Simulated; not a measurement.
# TeCe2O2, r2SCAN with spin-orbit coupling: a self-consistent calculation at fixed positions

Program: an electronic-structure code (development build), plane waves with its own PAW datasets. The cell matches entry 1522146 of the Crystallography Open Database, at 0.991 times its volume per atom.

## Input

Lengths are in Å, energies in eV and positions fractional. Keys for the starting density, mixing and convergence are left out.

```yaml
crystal:
  lattice:
    - [0.0, 4.069025, 0.0]
    - [4.069025, 0.0, 0.0]
    - [2.034513, 2.034513, -6.453398]
  atoms:
    - { symbol: Te, position: [0.0, 0.0, 0.0] }
    - { symbol: Ce, position: [0.34138, 0.34138, 0.31724], spin: 1, spin_axis: [0.0, 1.0, 0.0] }
    - { symbol: Ce, position: [0.65862, 0.65862, 0.68276], spin: 1, spin_axis: [0.0, 1.0, 0.0] }
    - { symbol: O, position: [0.25, 0.75, 0.5] }
    - { symbol: O, position: [0.75, 0.25, 0.5] }
kpoints:
  mp_grid: { grid: [5, 5, 3], shift: [0.0, 0.0, 0.0] }
magnetization:
  noncollinear: true
  spin_orbit: true
scf:
  occupations: { method: fermi_dirac }
hamiltonian:
  pseudopotentials: { kind: paw_fr }
  xc: r2scan
basis:
  ecutwfc: 500
```

## Result

- Free energy: -21281.5361 eV per cell, -4256.3072 eV per atom (its zero depends on the PAW datasets)
- Energy extrapolated to zero smearing: -21281.5140 eV per cell
- Valence electrons: 52
- k-points at the start of the run: 75 (the crystal's symmetry wasn't imposed)
- Spin: spinor wavefunctions
- Total spin moment of the cell: about (0.0, 2.0, 0.0) μB

Electrons near each atom are the smooth valence density's integral over a sphere (radii in Å: Te 1.40, Ce 1.40, O 0.95). The spheres may overlap, only waves up to 11 Å⁻¹ are summed, and the values aren't ionic charges. The spin moments are the program's own, under a smooth weight round each atom that overlaps its neighbours', so an atom can show some of a neighbour's spin and they needn't add up to the total.

| Atom | Electrons | Spin moment (x, y, z), μB |
|---|---|---|
| Te 1 | 14.23 | 0.00, -0.01, 0.00 |
| Ce 2 | 9.36 | 0.00, 0.89, 0.00 |
| Ce 3 | 9.36 | 0.00, 0.89, 0.00 |
| O 4 | 5.75 | 0.00, 0.01, 0.00 |
| O 5 | 5.75 | 0.00, 0.01, 0.00 |

Long-wave Fourier components of the smooth valence density, as its integral over the cell times exp(-iG·r), in electrons:

| h k l | d, Å | Re | Im |
|---|---|---|---|
| 0 0 1 | 6.453 | -5.08 | 0.00 |
| 0 1 1 | 3.881 | 4.45 | 0.00 |
| 1 0 1 | 3.881 | 4.44 | 0.00 |
| 0 1 0 | 3.881 | 4.45 | 0.00 |
| 1 0 0 | 3.881 | 4.44 | 0.00 |
| 0 0 2 | 3.227 | 12.7 | 0.00 |
| 0 1 2 | 2.956 | 18.2 | -0.01 |
| 1 0 2 | 2.956 | 18.2 | 0.00 |
| 0 1 -1 | 2.956 | 18.2 | -0.01 |
| 1 0 -1 | 2.956 | 18.2 | 0.00 |
| 1 -1 0 | 2.877 | 8.76 | 0.01 |
| 1 1 1 | 2.877 | 8.76 | -0.02 |
| 1 1 2 | 2.628 | 13.6 | 0.01 |
| 1 -1 1 | 2.628 | 13.6 | -0.01 |

This state isn't known to be the ground state. An open f shell has many self-consistent states, and a run often ends in a higher one.
